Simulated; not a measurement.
# Au2Ba2Sb2, PBE0: a self-consistent calculation at fixed positions

Program: an electronic-structure code (development build), plane waves with its own PAW datasets. The cell is a known structure type with other elements put in, at an estimated volume. It was generated, and needn't be a real material.

## Input

Lengths are in Å, energies in eV and positions fractional. Keys for the starting density, mixing and convergence are left out.

```yaml
crystal:
  lattice:
    - [2.42376, 4.198075, 0.0]
    - [-2.42376, 4.198075, 0.0]
    - [0.0, 0.0, 9.022696]
  atoms:
    - { symbol: Au, position: [0.0, 0.0, 0.0] }
    - { symbol: Au, position: [0.0, 0.0, 0.5] }
    - { symbol: Ba, position: [0.3333, 0.3334, 0.25] }
    - { symbol: Ba, position: [0.6666, 0.6667, 0.75] }
    - { symbol: Sb, position: [0.3333, 0.3334, 0.75] }
    - { symbol: Sb, position: [0.6666, 0.6667, 0.25] }
kpoints:
  mp_grid: { grid: [3, 3, 1], shift: [0, 0, 0] }
magnetization:
  spin_polarized: false
scf:
  occupations: { method: fermi_dirac }
hamiltonian:
  pseudopotentials: { kind: paw }
  xc: pbe0
basis:
  ecutwfc: 420
```

## Result

The hybrid ran on the mesh above. Its free energy and density were then corrected to a 4×4×2 mesh, by adding the change that a PBE run showed between the two meshes.

- Free energy: -51178.4587 eV per cell, -8529.7431 eV per atom (its zero depends on the PAW datasets)
- Valence electrons: 88
- k-points at the start of the run: 4
- Spin: not polarised

Electrons near each atom are the smooth valence density's integral over a sphere (radii in Å: Au 1.40, Ba 1.40, Sb 1.40). The spheres may overlap, only waves up to 11 Å⁻¹ are summed, and the values aren't ionic charges.

| Atom | Electrons |
|---|---|
| Au 1 | 17.69 |
| Au 2 | 17.69 |
| Ba 3 | 7.60 |
| Ba 4 | 7.60 |
| Sb 5 | 13.26 |
| Sb 6 | 13.26 |

Long-wave Fourier components of the smooth valence density, as its integral over the cell times exp(-iG·r), in electrons:

| h k l | d, Å | Re | Im |
|---|---|---|---|
| 0 0 2 | 4.511 | -4.70 | 0.00 |
| 0 1 0 | 4.198 | 12.9 | 0.01 |
| 1 0 0 | 4.198 | 12.9 | -0.01 |
| 1 1 0 | 4.198 | 12.9 | 0.00 |
| 0 1 1 | 3.806 | 9.83 | 0.00 |
| 0 1 -1 | 3.806 | -9.83 | 0.00 |
| 1 0 1 | 3.806 | 9.83 | 0.00 |
| 1 0 -1 | 3.806 | -9.83 | 0.00 |
| 1 1 1 | 3.806 | -9.87 | 0.00 |
| 1 1 -1 | 3.806 | 9.87 | 0.00 |
| 0 1 2 | 3.073 | 36.6 | 0.00 |
| 0 1 -2 | 3.073 | 36.6 | 0.00 |
| 1 0 2 | 3.073 | 36.6 | 0.00 |
| 1 0 -2 | 3.073 | 36.6 | 0.00 |

This state isn't known to be the ground state.
